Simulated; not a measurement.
# Be2K6, a composed functional: a self-consistent calculation at fixed positions

Program: an electronic-structure code (development build), plane waves with its own PAW datasets. The cell is a known structure type with other elements put in, at an estimated volume. It was generated, and needn't be a real material.

## Input

Lengths are in Å, energies in eV and positions fractional. Keys for the starting density, mixing and convergence are left out.

```yaml
crystal:
  lattice:
    - [7.784608, 0.0, 0.0]
    - [-3.892304, 6.741672, 0.0]
    - [0.0, 0.0, 7.578962]
  atoms:
    - { symbol: Be, position: [0.0, 0.0, 0.0] }
    - { symbol: Be, position: [0.0, 0.0, 0.5] }
    - { symbol: K, position: [0.26, 0.0, 0.25] }
    - { symbol: K, position: [0.26, 0.26, 0.75] }
    - { symbol: K, position: [0.0, 0.26, 0.25] }
    - { symbol: K, position: [0.74, 0.0, 0.75] }
    - { symbol: K, position: [0.74, 0.74, 0.25] }
    - { symbol: K, position: [0.0, 0.74, 0.75] }
kpoints:
  mp_grid: { grid: [3, 3, 3], shift: [0.0, 0.0, 0.5] }
magnetization:
  spin_polarized: false
scf:
  occupations: { method: gaussian, width: 0.1746 }
  lower_state_search: "off"
hamiltonian:
  pseudopotentials: { kind: paw }
  xc: { exchange: { rpw86: 0.55, b88: 0.45 }, correlation: pbe }
basis:
  ecutwfc: 420
```

## Result

- Free energy: -9477.6351 eV per cell, -1184.7044 eV per atom (its zero depends on the PAW datasets)
- Energy extrapolated to zero smearing: -9477.5971 eV per cell
- Valence electrons: 58
- k-points at the start of the run: 6
- Spin: not polarised

Electrons near each atom are the smooth valence density's integral over a sphere (radii in Å: Be 1.31, K 1.40). The spheres may overlap, only waves up to 11 Å⁻¹ are summed, and the values aren't ionic charges.

| Atom | Electrons |
|---|---|
| Be 1 | 1.56 |
| Be 2 | 1.56 |
| K 3 | 7.90 |
| K 4 | 7.90 |
| K 5 | 7.90 |
| K 6 | 7.90 |
| K 7 | 7.90 |
| K 8 | 7.90 |

Long-wave Fourier components of the smooth valence density, as its integral over the cell times exp(-iG·r), in electrons:

| h k l | d, Å | Re | Im |
|---|---|---|---|
| 0 1 0 | 6.742 | 17.0 | 0.00 |
| 1 0 0 | 6.742 | 17.0 | 0.00 |
| 1 -1 0 | 6.742 | 17.0 | 0.00 |
| 1 1 0 | 3.892 | -11.6 | 0.00 |
| 1 -2 0 | 3.892 | -11.6 | 0.00 |
| 2 -1 0 | 3.892 | -11.6 | 0.00 |
| 0 0 2 | 3.789 | -33.8 | 0.00 |
| 1 1 1 | 3.462 | -24.0 | 0.00 |
| 1 1 -1 | 3.462 | 24.0 | 0.00 |
| 1 -2 1 | 3.462 | -24.0 | 0.00 |
| 1 -2 -1 | 3.462 | 24.0 | 0.00 |
| 2 -1 1 | 3.462 | 24.0 | 0.00 |
| 2 -1 -1 | 3.462 | -24.0 | 0.00 |
| 0 2 0 | 3.371 | -9.36 | 0.00 |

This state isn't known to be the ground state.
